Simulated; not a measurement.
# Cu4K2O6, PBE +U: a self-consistent calculation at fixed positions

Program: an electronic-structure code (development build), plane waves with its own PAW datasets. The cell is a known structure type with other elements put in, at an estimated volume. It was generated, and needn't be a real material.

## Input

Lengths are in Å, energies in eV and positions fractional. Keys for the starting density, mixing and convergence are left out.

```yaml
crystal:
  lattice:
    - [2.96871873, 5.14197029, 0.0]
    - [-2.96871873, 5.14197029, 0.0]
    - [-2.96871873, 1.71398647, 6.11928627]
  atoms:
    - { symbol: Cu, position: [0.0, 0.5, 0.0], spin: 1.0 }
    - { symbol: Cu, position: [0.5, 0.0, 0.0], spin: 1.0 }
    - { symbol: Cu, position: [0.5, 0.5, 0.0], spin: 1.0 }
    - { symbol: Cu, position: [0.0, 0.0, 0.0], spin: 1.0 }
    - { symbol: K, position: [0.1686, 0.6628, 0.5058] }
    - { symbol: K, position: [0.8314, 0.3372, 0.4942] }
    - { symbol: O, position: [0.1224, 0.7552, 0.8497] }
    - { symbol: O, position: [0.1224, 0.2727, 0.8497] }
    - { symbol: O, position: [0.6049, 0.2727, 0.8497] }
    - { symbol: O, position: [0.8776, 0.2448, 0.1503] }
    - { symbol: O, position: [0.3951, 0.7273, 0.1503] }
    - { symbol: O, position: [0.8776, 0.7273, 0.1503] }
kpoints:
  mp_grid: { grid: [4, 4, 3], shift: [0.0, 0.0, 0.0] }
magnetization:
  spin_polarized: true
scf:
  occupations: { method: gaussian, width: 0.0118 }
hamiltonian:
  pseudopotentials: { kind: paw }
  xc: pbe
  hubbard:
    projectors: all-electron-ortho-atomic
    sites: [{ species: Cu, l: d, u_eff: 5.35 }]
total_charge: -2
basis:
  ecutwfc: 420
```

## Result

- Free energy: -32956.6157 eV per cell, -2746.3846 eV per atom (its zero depends on the PAW datasets)
- Energy extrapolated to zero smearing: -32956.6157 eV per cell
- Valence electrons: 132
- k-points at the start of the run: 26 (the crystal's symmetry wasn't imposed)
- Spin: collinear
- Total spin moment of the cell: about 2.0 μB

Electrons near each atom are the smooth valence density's integral over a sphere (radii in Å: Cu 1.40, K 1.40, O 0.95). The spheres may overlap, only waves up to 11 Å⁻¹ are summed, and the values aren't ionic charges. The spin moments are the program's own, from other spheres that don't overlap.

| Atom | Electrons | Spin moment, μB |
|---|---|---|
| Cu 1 | 19.38 | 0.51 |
| Cu 2 | 19.37 | -0.51 |
| Cu 3 | 19.38 | 0.52 |
| Cu 4 | 19.41 | 0.66 |
| K 5 | 7.94 | 0.00 |
| K 6 | 7.94 | 0.00 |
| O 7 | 5.70 | 0.21 |
| O 8 | 5.69 | 0.06 |
| O 9 | 5.69 | 0.10 |
| O 10 | 5.70 | 0.21 |
| O 11 | 5.69 | 0.10 |
| O 12 | 5.69 | 0.06 |

Long-wave Fourier components of the smooth valence density, as its integral over the cell times exp(-iG·r), in electrons:

| h k l | d, Å | Re | Im |
|---|---|---|---|
| 0 0 1 | 6.119 | 75.6 | 0.00 |
| 1 1 0 | 4.951 | 14.2 | 0.00 |
| 0 1 1 | 4.951 | 14.1 | 0.00 |
| 1 0 0 | 4.951 | 14.2 | 0.00 |
| 0 1 0 | 4.486 | -9.85 | 0.00 |
| 1 0 -1 | 4.486 | -9.86 | 0.00 |
| 1 1 1 | 4.486 | -9.85 | 0.00 |
| 1 1 -1 | 3.424 | 4.65 | 0.00 |
| 0 1 2 | 3.424 | 4.61 | 0.00 |
| 1 0 1 | 3.424 | 4.71 | 0.00 |
| 0 0 2 | 3.060 | 59.4 | 0.00 |
| 0 1 -1 | 2.988 | -2.86 | 0.00 |
| 1 0 -2 | 2.988 | -2.95 | 0.00 |
| 1 1 2 | 2.988 | -2.91 | 0.00 |

This state isn't known to be the ground state.
